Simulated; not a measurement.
# Au4Se8Na4, RPBE: a self-consistent calculation at fixed positions

Program: an electronic-structure code (development build), plane waves with its own PAW datasets. The cell is a known structure type with other elements put in, at an estimated volume, with no exact symmetry. It was generated, and needn't be a real material.

## Input

Lengths are in Å, energies in eV and positions fractional. Keys for the starting density, mixing and convergence are left out.

```yaml
crystal:
  lattice:
    - [7.04950622, 0.02620322, -0.11347206]
    - [0.03138683, 8.43121505, 0.01968643]
    - [-1.8864476, 0.00863196, 6.79782308]
  atoms:
    - { symbol: Au, position: [0.262181, 0.662232, 0.037876] }
    - { symbol: Au, position: [0.790935, 0.141575, 0.524998] }
    - { symbol: Au, position: [0.797003, 0.375282, 0.028058] }
    - { symbol: Au, position: [0.201251, 0.870952, 0.490881] }
    - { symbol: Se, position: [0.415195, 0.813346, 0.270573] }
    - { symbol: Se, position: [0.600663, 0.319917, 0.253325] }
    - { symbol: Se, position: [0.640421, 0.174485, 0.782573] }
    - { symbol: Se, position: [0.434527, 0.667642, 0.743183] }
    - { symbol: Na, position: [0.336654, 0.37886, 0.498032] }
    - { symbol: Na, position: [0.710217, 0.871295, 0.981086] }
    - { symbol: Na, position: [0.711292, 0.646325, 0.544945] }
    - { symbol: Na, position: [0.286836, 0.129039, 0.988954] }
    - { symbol: Se, position: [0.004406, 0.567999, 0.25371] }
    - { symbol: Se, position: [0.022942, 0.09119, 0.26782] }
    - { symbol: Se, position: [0.013682, 0.390976, 0.788797] }
    - { symbol: Se, position: [0.910277, 0.931286, 0.715934] }
kpoints:
  mp_grid: { grid: [3, 2, 3], shift: [0.0, 0.5, 0.5] }
magnetization:
  spin_polarized: false
scf:
  occupations: { method: fermi_dirac }
  lower_state_search: "off"
hamiltonian:
  pseudopotentials: { kind: paw }
  xc: rpbe
basis:
  ecutwfc: 420
```

## Result

- Free energy: -102415.1443 eV per cell, -6400.9465 eV per atom (its zero depends on the PAW datasets)
- Energy extrapolated to zero smearing: -102415.0795 eV per cell
- Valence electrons: 240
- k-points at the start of the run: 9
- Spin: not polarised

Electrons near each atom are the smooth valence density's integral over a sphere (radii in Å: Au 1.40, Se 1.40, Na 1.40). The spheres may overlap, only waves up to 11 Å⁻¹ are summed, and the values aren't ionic charges.

| Atom | Electrons |
|---|---|
| Au 1 | 17.99 |
| Au 2 | 18.08 |
| Au 3 | 17.98 |
| Au 4 | 17.78 |
| Se 5 | 15.47 |
| Se 6 | 15.12 |
| Se 7 | 15.19 |
| Se 8 | 14.97 |
| Na 9 | 8.21 |
| Na 10 | 8.29 |
| Na 11 | 8.29 |
| Na 12 | 8.19 |
| Se 13 | 14.93 |
| Se 14 | 14.92 |
| Se 15 | 14.87 |
| Se 16 | 15.21 |

Long-wave Fourier components of the smooth valence density, as the integral over the cell of the density times exp(-iG·r), in electrons:

| h k l | d, Å | Re | Im |
|---|---|---|---|
| 0 1 0 | 8.431 | 1.74 | -2.65 |
| 0 0 1 | 6.766 | -1.68 | -2.47 |
| 1 0 0 | 6.762 | 12.0 | 11.2 |
| 1 0 -1 | 5.648 | 15.7 | 2.37 |
| 1 1 0 | 5.297 | 55.4 | -7.69 |
| 0 1 1 | 5.289 | -21.6 | 2.56 |
| 0 1 -1 | 5.265 | -27.4 | -12.4 |
| 1 -1 0 | 5.253 | -43.1 | 17.3 |
| 1 1 -1 | 4.699 | -1.26 | -1.88 |
| 1 -1 -1 | 4.686 | 5.26 | -9.35 |
| 1 0 1 | 4.223 | -21.2 | -1.48 |
| 0 2 0 | 4.215 | -19.2 | 0.73 |
| 1 1 1 | 3.788 | -33.8 | -10.7 |
| 1 -1 1 | 3.763 | -45.8 | 14.6 |

This state isn't known to be the ground state.
